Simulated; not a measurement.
# AlCl, r2SCAN: a self-consistent calculation at fixed positions

Program: an electronic-structure code (development build), plane waves with its own PAW datasets. The cell is a known structure type with other elements put in, at an estimated volume. It was generated, and needn't be a real material.

## Input

Lengths are in Å, energies in eV and positions fractional. Keys for the starting density, mixing and convergence are left out.

```yaml
crystal:
  lattice:
    - [3.370282, 0.0, 0.0]
    - [0.0, 3.370282, 0.0]
    - [0.0, 0.0, 3.370282]
  atoms:
    - { symbol: Al, position: [0.0, 0.0, 0.0] }
    - { symbol: Cl, position: [0.5, 0.5, 0.5] }
kpoints:
  mp_grid: { grid: [5, 5, 5], shift: [0.0, 0.0, 0.0] }
magnetization:
  spin_polarized: false
scf:
  occupations: { method: gaussian, width: 0.1578 }
  lower_state_search: "off"
hamiltonian:
  pseudopotentials: { kind: paw }
  xc: r2scan
basis:
  ecutwfc: 500
```

## Result

- Free energy: -1624.0940 eV per cell, -812.0470 eV per atom (its zero depends on the PAW datasets)
- Energy extrapolated to zero smearing: -1624.0940 eV per cell
- Valence electrons: 10
- k-points at the start of the run: 10
- Spin: not polarised

Electrons near each atom are the smooth valence density's integral over a sphere (radii in Å: Al 1.40, Cl 1.28). The spheres may overlap, only waves up to 11 Å⁻¹ are summed, and the values aren't ionic charges.

| Atom | Electrons |
|---|---|
| Al 1 | 1.70 |
| Cl 2 | 6.26 |

Long-wave Fourier components of the smooth valence density, as its integral over the cell times exp(-iG·r), in electrons:

| h k l | d, Å | Re | Im |
|---|---|---|---|
| 0 0 1 | 3.370 | -3.36 | 0.00 |
| 0 1 0 | 3.370 | -3.36 | 0.00 |
| 1 0 0 | 3.370 | -3.36 | 0.00 |
| 0 1 1 | 2.383 | 2.40 | 0.00 |
| 0 1 -1 | 2.383 | 2.40 | 0.00 |
| 1 0 1 | 2.383 | 2.40 | 0.00 |
| 1 0 -1 | 2.383 | 2.40 | 0.00 |
| 1 1 0 | 2.383 | 2.40 | 0.00 |
| 1 -1 0 | 2.383 | 2.40 | 0.00 |
| 1 1 1 | 1.946 | -1.30 | 0.00 |
| 1 1 -1 | 1.946 | -1.30 | 0.00 |
| 1 -1 1 | 1.946 | -1.30 | 0.00 |
| 1 -1 -1 | 1.946 | -1.30 | 0.00 |
| 0 0 2 | 1.685 | 0.47 | 0.00 |

This state isn't known to be the ground state.
